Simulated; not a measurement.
# Na3NV, a composed functional: a self-consistent calculation at fixed positions

Program: an electronic-structure code (development build), plane waves with its own PAW datasets. The cell is a known structure type with other elements put in, then strained and with its atoms displaced. It was generated, and needn't be a real material.

## Input

Lengths are in Å, energies in eV and positions fractional. Keys for the starting density, mixing and convergence are left out.

```yaml
crystal:
  lattice:
    - [4.242552, 0.173075, -0.067241]
    - [0.173075, 4.683032, -0.062592]
    - [-0.067241, -0.062592, 4.39037]
  atoms:
    - { symbol: Na, position: [0.507743, 0.494537, 0.998585] }
    - { symbol: Na, position: [0.023262, 0.506881, 0.522348] }
    - { symbol: Na, position: [0.498998, 0.002239, 0.513264] }
    - { symbol: "N", position: [0.495553, 0.502647, 0.521989] }
    - { symbol: V, position: [0.012154, 0.997489, 0.00376], spin: 2.0 }
kpoints:
  mp_grid: { grid: [3, 2, 3], shift: [0, 0, 0] }
magnetization:
  spin_polarized: true
scf:
  occupations: { method: fermi_dirac }
hamiltonian:
  pseudopotentials: { kind: paw }
  xc:
    exchange: pbe
    correlation: pbe
    exx: [{ coeff: 0.255, omega: 1.183 }, { coeff: 0.032 }]
basis:
  ecutwfc: 420
```

## Result

The hybrid ran on the mesh above. Its free energy and density were then corrected to a 4×4×4 mesh, by adding the change that a PBE run showed between the two meshes.

- Free energy: -7748.8612 eV per cell, -1549.7722 eV per atom (its zero depends on the PAW datasets)
- Valence electrons: 45
- k-points at the start of the run: 10
- Spin: collinear
- Total spin moment of the cell: about 4.5 μB

Electrons near each atom are the smooth valence density's integral over a sphere (radii in Å: Na 1.40, N 1.02, V 1.40). The spheres may overlap, only waves up to 11 Å⁻¹ are summed, and the values aren't ionic charges. The spin moments are the program's own, from other spheres that don't overlap.

| Atom | Electrons | Spin moment, μB |
|---|---|---|
| Na 1 | 8.69 | 0.01 |
| Na 2 | 8.79 | 0.01 |
| Na 3 | 8.54 | 0.02 |
| N 4 | 4.62 | -0.17 |
| V 5 | 11.76 | 3.44 |

Long-wave Fourier components of the smooth valence density, as its integral over the cell times exp(-iG·r), in electrons:

| h k l | d, Å | Re | Im |
|---|---|---|---|
| 0 1 0 | 4.671 | -1.72 | 0.20 |
| 0 0 1 | 4.388 | -1.61 | 2.13 |
| 1 0 0 | 4.232 | -1.92 | -1.67 |
| 1 1 0 | 3.264 | 5.80 | 0.75 |
| 0 1 -1 | 3.240 | 5.73 | 0.82 |
| 0 1 1 | 3.158 | 5.42 | -1.50 |
| 1 0 -1 | 3.092 | 5.33 | 1.16 |
| 1 -1 0 | 3.022 | 5.30 | -0.62 |
| 1 0 1 | 3.002 | 5.44 | 0.41 |
| 1 1 -1 | 2.671 | 23.7 | -0.72 |
| 1 1 1 | 2.569 | 22.8 | -2.87 |
| 1 -1 -1 | 2.494 | 22.8 | -0.71 |
| 1 -1 1 | 2.484 | 22.7 | -2.90 |
| 0 2 0 | 2.335 | 27.1 | -0.14 |

This state isn't known to be the ground state.
